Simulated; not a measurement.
# Hg4O8Rb7, r2SCAN: a self-consistent calculation at fixed positions

Program: an electronic-structure code (development build), plane waves with its own PAW datasets. The cell is a crystal's, with a point defect. It was generated, and needn't be a real material.

## Input

Lengths are in Å, energies in eV and positions fractional. Keys for the starting density, mixing and convergence are left out.

```yaml
crystal:
  lattice:
    - [-2.14084, 2.22369, 7.501933]
    - [8.19109, -0.017437, -0.103143]
    - [-0.017437, 8.405425, 0.137172]
  atoms:
    - { symbol: Hg, position: [0.989523, 0.009517, 0.016738] }
    - { symbol: Hg, position: [0.00829, 0.49673, 0.012666] }
    - { symbol: Hg, position: [0.983, 0.000296, 0.515164] }
    - { symbol: Hg, position: [0.002034, 0.512879, 0.526193] }
    - { symbol: O, position: [0.296545, 0.085984, 0.921552] }
    - { symbol: O, position: [0.282941, 0.572536, 0.947607] }
    - { symbol: O, position: [0.258998, 0.048799, 0.415373] }
    - { symbol: O, position: [0.275038, 0.542038, 0.415237] }
    - { symbol: O, position: [0.732924, 0.472372, 0.553902] }
    - { symbol: O, position: [0.713908, 0.926072, 0.566387] }
    - { symbol: O, position: [0.751963, 0.427276, 0.07881] }
    - { symbol: O, position: [0.707381, 0.942503, 0.057115] }
    - { symbol: Rb, position: [0.652852, 0.170289, 0.856684] }
    - { symbol: Rb, position: [0.662419, 0.652758, 0.837768] }
    - { symbol: Rb, position: [0.646059, 0.167694, 0.341806] }
    - { symbol: Rb, position: [0.663596, 0.69199, 0.339176] }
    - { symbol: Rb, position: [0.371109, 0.331211, 0.662287] }
    - { symbol: Rb, position: [0.333434, 0.816086, 0.663892] }
    - { symbol: Rb, position: [0.355488, 0.347659, 0.132793] }
kpoints:
  mp_grid: { grid: [3, 3, 3], shift: [0.5, 0.0, 0.0] }
magnetization:
  spin_polarized: false
scf:
  occupations: { method: fermi_dirac }
  lower_state_search: "off"
hamiltonian:
  pseudopotentials: { kind: paw }
  xc: r2scan
basis:
  ecutwfc: 500
```

## Result

- Free energy: -82802.0212 eV per cell, -4358.0011 eV per atom (its zero depends on the PAW datasets)
- Energy extrapolated to zero smearing: -82801.8571 eV per cell
- Valence electrons: 191
- k-points at the start of the run: 14
- Spin: not polarised

Electrons near each atom are the smooth valence density's integral over a sphere (radii in Å: Hg 1.40, O 0.95, Rb 1.40). The spheres may overlap, only waves up to 11 Å⁻¹ are summed, and the values aren't ionic charges.

| Atom | Electrons |
|---|---|
| Hg 1 | 18.50 |
| Hg 2 | 18.86 |
| Hg 3 | 18.70 |
| Hg 4 | 18.65 |
| O 5 | 5.46 |
| O 6 | 5.53 |
| O 7 | 5.48 |
| O 8 | 5.49 |
| O 9 | 5.55 |
| O 10 | 5.57 |
| O 11 | 5.62 |
| O 12 | 5.48 |
| Rb 13 | 7.49 |
| Rb 14 | 7.48 |
| Rb 15 | 7.47 |
| Rb 16 | 7.48 |
| Rb 17 | 7.48 |
| Rb 18 | 7.46 |
| Rb 19 | 7.49 |

Long-wave Fourier components of the smooth valence density, as its integral over the cell times exp(-iG·r), in electrons:

| h k l | d, Å | Re | Im |
|---|---|---|---|
| 0 0 1 | 8.019 | -1.73 | 6.63 |
| 0 1 0 | 7.847 | -5.32 | -5.48 |
| 1 0 0 | 7.437 | 34.2 | 9.13 |
| 1 0 1 | 6.514 | 5.11 | -2.59 |
| 1 -1 0 | 6.391 | 6.55 | 2.52 |
| 0 1 1 | 5.854 | -7.67 | -8.65 |
| 1 -1 1 | 5.540 | 2.58 | -1.56 |
| 0 1 -1 | 5.391 | 2.62 | -9.88 |
| 1 0 -1 | 4.784 | -3.83 | 3.02 |
| 1 1 0 | 4.759 | -4.37 | 10.3 |
| 1 1 1 | 4.611 | 2.99 | 3.39 |
| 1 -1 -1 | 4.589 | -1.85 | 7.91 |
| 1 0 2 | 4.077 | 64.8 | -14.9 |
| 0 0 2 | 4.009 | 71.2 | -6.50 |

This state isn't known to be the ground state.
